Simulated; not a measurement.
# Sn2Cu2Co2, r2SCAN +U: a self-consistent calculation at fixed positions

Program: an electronic-structure code (development build), plane waves with its own PAW datasets. The cell is a known structure type with other elements put in, at an estimated volume. It was generated, and needn't be a real material.

## Input

Lengths are in Å, energies in eV and positions fractional. Keys for the starting density, mixing and convergence are left out.

```yaml
crystal:
  lattice:
    - [2.072594, 3.589834, 0.0]
    - [-2.072594, 3.589834, 0.0]
    - [0.0, 0.0, 5.23984]
  atoms:
    - { symbol: Sn, position: [0.3333, 0.3334, 0.25] }
    - { symbol: Sn, position: [0.6666, 0.6667, 0.75] }
    - { symbol: Cu, position: [0.3333, 0.3334, 0.75] }
    - { symbol: Cu, position: [0.6666, 0.6667, 0.25] }
    - { symbol: Co, position: [0.0, 0.0, 0.0] }
    - { symbol: Co, position: [0.0, 0.0, 0.5] }
kpoints:
  mp_grid: { grid: [5, 5, 4], shift: [0.0, 0.0, 0.0] }
magnetization:
  spin_polarized: false
scf:
  occupations: { method: fermi_dirac }
  lower_state_search: "off"
hamiltonian:
  pseudopotentials: { kind: paw }
  xc: r2scan
  hubbard:
    projectors: all-electron-ortho-atomic
    sites:
      - { species: Co, l: d, u_eff: 6.46 }
      - { species: Cu, l: d, u_eff: 6.35 }
basis:
  ecutwfc: 500
```

## Result

- Free energy: -35590.1153 eV per cell, -5931.6859 eV per atom (its zero depends on the PAW datasets)
- Energy extrapolated to zero smearing: -35590.0807 eV per cell
- Valence electrons: 100
- k-points at the start of the run: 27
- Spin: not polarised

Electrons near each atom are the smooth valence density's integral over a sphere (radii in Å: Sn 1.40, Cu 1.40, Co 1.39). The spheres may overlap, only waves up to 11 Å⁻¹ are summed, and the values aren't ionic charges.

| Atom | Electrons |
|---|---|
| Sn 1 | 12.68 |
| Sn 2 | 12.68 |
| Cu 3 | 19.20 |
| Cu 4 | 19.20 |
| Co 5 | 17.00 |
| Co 6 | 17.00 |

Eigenvalues of the Hubbard occupation matrices (for one spin):

- Cu 3 3d: 0.97 0.98 0.98 0.99 0.99
- Cu 4 3d: 0.97 0.98 0.98 0.99 0.99
- Co 5 3d: 0.79 0.79 0.79 0.89 0.89
- Co 6 3d: 0.79 0.79 0.79 0.89 0.89

Long-wave Fourier components of the smooth valence density, as its integral over the cell times exp(-iG·r), in electrons:

| h k l | d, Å | Re | Im |
|---|---|---|---|
| 0 1 0 | 3.590 | 2.64 | 0.01 |
| 1 0 0 | 3.590 | 2.64 | -0.01 |
| 1 1 0 | 3.590 | 2.65 | 0.00 |
| 0 1 1 | 2.962 | 11.3 | 0.00 |
| 0 1 -1 | 2.962 | -11.3 | 0.00 |
| 1 0 1 | 2.962 | 11.3 | 0.00 |
| 1 0 -1 | 2.962 | -11.3 | 0.00 |
| 1 1 1 | 2.962 | -11.3 | 0.00 |
| 1 1 -1 | 2.962 | 11.3 | 0.00 |
| 0 0 2 | 2.620 | -18.1 | 0.00 |
| 0 1 2 | 2.116 | 37.8 | -0.01 |
| 0 1 -2 | 2.116 | 37.8 | -0.01 |
| 1 0 2 | 2.116 | 37.8 | 0.01 |
| 1 0 -2 | 2.116 | 37.8 | 0.01 |

A later search on this cell and these settings reached a lower state, so the state above isn't the ground state.
